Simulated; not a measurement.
# O6HfNa2Pd6, LDA: a self-consistent calculation at fixed positions

Program: an electronic-structure code (development build), plane waves with its own PAW datasets. The cell is disordered. It was generated, and needn't be a real material.

## Input

Lengths are in Å, energies in eV and positions fractional. Keys for the starting density, mixing and convergence are left out.

```yaml
crystal:
  lattice:
    - [7.220738, 1.475774, -0.977782]
    - [0.43589, 5.323282, 0.094814]
    - [0.352546, -0.083818, 5.499928]
  atoms:
    - { symbol: O, position: [0.807692, 0.437318, 0.704773] }
    - { symbol: O, position: [0.630601, 0.45796, 0.938647] }
    - { symbol: O, position: [0.861099, 0.497786, 0.419154] }
    - { symbol: O, position: [0.573914, 0.615086, 0.66082] }
    - { symbol: O, position: [0.619497, 0.017944, 0.627211] }
    - { symbol: O, position: [0.37203, 0.69292, 0.893817] }
    - { symbol: Hf, position: [0.528938, 0.822056, 0.266487] }
    - { symbol: Na, position: [0.94682, 0.990578, 0.751434] }
    - { symbol: Na, position: [0.810271, 0.129121, 0.236433] }
    - { symbol: Pd, position: [0.452145, 0.350367, 0.393422] }
    - { symbol: Pd, position: [0.131286, 0.502353, 0.588867] }
    - { symbol: Pd, position: [0.371737, 0.113194, 0.830172] }
    - { symbol: Pd, position: [0.174612, 0.727744, 0.1757] }
    - { symbol: Pd, position: [0.866197, 0.60969, 0.042138] }
    - { symbol: Pd, position: [0.157824, 0.224758, 0.195271] }
kpoints:
  mp_grid: { grid: [3, 4, 4], shift: [0.5, 0.0, 0.5] }
magnetization:
  spin_polarized: false
scf:
  occupations: { method: gaussian, width: 0.1431 }
  lower_state_search: "off"
hamiltonian:
  pseudopotentials: { kind: paw }
  xc: lda
basis:
  ecutwfc: 420
```

## Result

- Free energy: -62791.4423 eV per cell, -4186.0962 eV per atom (its zero depends on the PAW datasets)
- Energy extrapolated to zero smearing: -62791.3803 eV per cell
- Valence electrons: 188
- k-points at the start of the run: 24
- Spin: not polarised

Electrons near each atom are the smooth valence density's integral over a sphere (radii in Å: O 0.95, Hf 1.40, Na 1.40, Pd 1.40). The spheres may overlap, only waves up to 11 Å⁻¹ are summed, and the values aren't ionic charges.

| Atom | Electrons |
|---|---|
| O 1 | 5.43 |
| O 2 | 5.41 |
| O 3 | 5.48 |
| O 4 | 5.40 |
| O 5 | 5.47 |
| O 6 | 5.38 |
| Hf 7 | 23.76 |
| Na 8 | 8.41 |
| Na 9 | 8.51 |
| Pd 10 | 17.33 |
| Pd 11 | 17.23 |
| Pd 12 | 17.17 |
| Pd 13 | 17.37 |
| Pd 14 | 17.40 |
| Pd 15 | 17.36 |

Long-wave Fourier components of the smooth valence density, as its integral over the cell times exp(-iG·r), in electrons:

| h k l | d, Å | Re | Im |
|---|---|---|---|
| 1 0 0 | 7.127 | -12.2 | -14.4 |
| 0 0 1 | 5.495 | 4.22 | -26.3 |
| 0 1 0 | 5.134 | -17.3 | 6.60 |
| 1 1 0 | 4.849 | -27.6 | -6.31 |
| 1 0 -1 | 4.524 | 16.9 | -3.80 |
| 1 0 1 | 4.198 | 4.50 | 3.96 |
| 0 1 1 | 3.807 | 21.9 | 12.0 |
| 1 -1 0 | 3.709 | -7.09 | 0.43 |
| 0 1 -1 | 3.699 | -1.02 | 14.4 |
| 1 1 -1 | 3.682 | 7.80 | -18.6 |
| 1 1 1 | 3.591 | -8.38 | -17.0 |
| 2 0 0 | 3.564 | 11.2 | -0.48 |
| 2 1 0 | 3.400 | 19.5 | 17.4 |
| 1 -1 -1 | 3.165 | -16.4 | -21.9 |

This state isn't known to be the ground state.
